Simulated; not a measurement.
# S4Nb2Na2, r2SCAN: a self-consistent calculation at fixed positions

Program: an electronic-structure code (development build), plane waves with its own PAW datasets. The cell is a slab in vacuum. It was generated, and needn't be a real material.

## Input

Lengths are in Å, energies in eV and positions fractional. Keys for the starting density, mixing and convergence are left out.

```yaml
crystal:
  lattice:
    - [3.364279, 0.0, 0.0]
    - [1.727508, -2.93484, 0.0]
    - [0.0, 0.0, 29.19593173]
  atoms:
    - { symbol: S, position: [0.53661, 0.181704, 0.60355954] }
    - { symbol: S, position: [0.668613, 0.61001, 0.35663716] }
    - { symbol: S, position: [0.644407, 0.089861, 0.70886355] }
    - { symbol: S, position: [0.824862, 0.526979, 0.46033118] }
    - { symbol: Nb, position: [0.227959, 0.78799, 0.65879225] }
    - { symbol: Nb, position: [0.072168, 0.916905, 0.41113841] }
    - { symbol: Na, position: [0.158092, 0.868623, 0.53103369] }
    - { symbol: Na, position: [0.054837, 0.980261, 0.29113645] }
kpoints:
  mp_grid: { grid: [6, 6, 1], shift: [0.0, 0.5, 0.0] }
magnetization:
  spin_polarized: false
scf:
  occupations: { method: fermi_dirac }
  lower_state_search: "off"
hamiltonian:
  pseudopotentials: { kind: paw }
  xc: r2scan
efield:
  axis: 3
  dipole_correction: true
basis:
  ecutwfc: 500
```

## Result

- Free energy: -15736.6648 eV per cell, -1967.0831 eV per atom (its zero depends on the PAW datasets)
- Energy extrapolated to zero smearing: -15736.6252 eV per cell
- Valence electrons: 68
- k-points at the start of the run: 18
- Spin: not polarised

Electrons near each atom are the smooth valence density's integral over a sphere (radii in Å: S 1.32, Nb 1.40, Na 1.40). The spheres may overlap, only waves up to 11 Å⁻¹ are summed, and the values aren't ionic charges.

| Atom | Electrons |
|---|---|
| S 1 | 5.53 |
| S 2 | 5.58 |
| S 3 | 5.55 |
| S 4 | 5.69 |
| Nb 5 | 11.51 |
| Nb 6 | 11.59 |
| Na 7 | 8.32 |
| Na 8 | 8.33 |

Long-wave Fourier components of the smooth valence density, as its integral over the cell times exp(-iG·r), in electrons:

| h k l | d, Å | Re | Im |
|---|---|---|---|
| 0 0 1 | 29.196 | -44.7 | 0.32 |
| 0 0 2 | 14.598 | 1.09 | 0.83 |
| 0 0 3 | 9.732 | 19.0 | -4.35 |
| 0 0 4 | 7.299 | -8.14 | 8.43 |
| 0 0 5 | 5.839 | -5.39 | -8.45 |
| 0 0 6 | 4.866 | 2.55 | 1.14 |
| 0 0 7 | 4.171 | 6.41 | 10.4 |
| 0 0 8 | 3.650 | -5.78 | -17.2 |
| 0 0 9 | 3.244 | -1.51 | 12.9 |
| 1 1 0 | 2.938 | 23.4 | -2.33 |
| 0 1 0 | 2.935 | 17.0 | 13.7 |
| 1 1 1 | 2.924 | -21.7 | -0.43 |
| 1 1 -1 | 2.924 | -8.11 | 5.10 |
| 0 1 1 | 2.920 | -9.14 | -12.7 |

This state isn't known to be the ground state.
